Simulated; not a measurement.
# CeS2Cs, a composed functional: a self-consistent calculation at fixed positions

Program: an electronic-structure code (development build), plane waves with its own PAW datasets. The cell is a known structure type with other elements put in, at an estimated volume. It was generated, and needn't be a real material.

## Input

Lengths are in Å, energies in eV and positions fractional. Keys for the starting density, mixing and convergence are left out.

```yaml
crystal:
  lattice:
    - [2.059248, 3.566721, 0.0]
    - [-2.059248, 3.566721, 0.0]
    - [-2.059248, 1.188904, 7.799194]
  atoms:
    - { symbol: Ce, position: [0.5, 0.0, 0.5] }
    - { symbol: S, position: [0.2305, 0.539, 0.6915] }
    - { symbol: S, position: [0.7695, 0.461, 0.3085] }
    - { symbol: Cs, position: [0.0, 0.0, 0.0] }
kpoints:
  mp_grid: { grid: [5, 5, 3], shift: [0.0, 0.0, 0.0] }
magnetization:
  spin_polarized: false
scf:
  occupations: { method: fermi_dirac }
  lower_state_search: standard
hamiltonian:
  pseudopotentials: { kind: paw }
  xc: { exchange: r2scan, correlation: pbe }
basis:
  ecutwfc: 500
```

## Result

- Free energy: -14094.3129 eV per cell, -3523.5782 eV per atom (its zero depends on the PAW datasets)
- Energy extrapolated to zero smearing: -14094.2025 eV per cell
- Valence electrons: 33
- k-points at the start of the run: 24
- Spin: not polarised

Electrons near each atom are the smooth valence density's integral over a sphere (radii in Å: Ce 1.40, S 1.32, Cs 1.40). The spheres may overlap, only waves up to 11 Å⁻¹ are summed, and the values aren't ionic charges.

| Atom | Electrons |
|---|---|
| Ce 1 | 9.29 |
| S 2 | 5.46 |
| S 3 | 5.46 |
| Cs 4 | 6.74 |

Long-wave Fourier components of the smooth valence density, as its integral over the cell times exp(-iG·r), in electrons:

| h k l | d, Å | Re | Im |
|---|---|---|---|
| 0 0 1 | 7.799 | -6.63 | 0.00 |
| 0 0 2 | 3.900 | 5.25 | 0.00 |
| 1 0 0 | 3.526 | -0.89 | 0.00 |
| 0 1 1 | 3.526 | -0.89 | 0.00 |
| 1 1 0 | 3.526 | -0.89 | 0.00 |
| 0 1 0 | 3.412 | 2.87 | 0.00 |
| 1 0 -1 | 3.412 | 2.87 | 0.00 |
| 1 1 1 | 3.412 | 2.87 | 0.00 |
| 0 1 2 | 3.045 | 12.7 | 0.00 |
| 1 0 1 | 3.045 | 12.7 | 0.00 |
| 1 1 -1 | 3.045 | 12.7 | 0.00 |
| 1 0 -2 | 2.837 | 1.29 | 0.00 |
| 0 1 -1 | 2.837 | 1.29 | 0.00 |
| 1 1 2 | 2.837 | 1.29 | 0.00 |

This state isn't known to be the ground state.
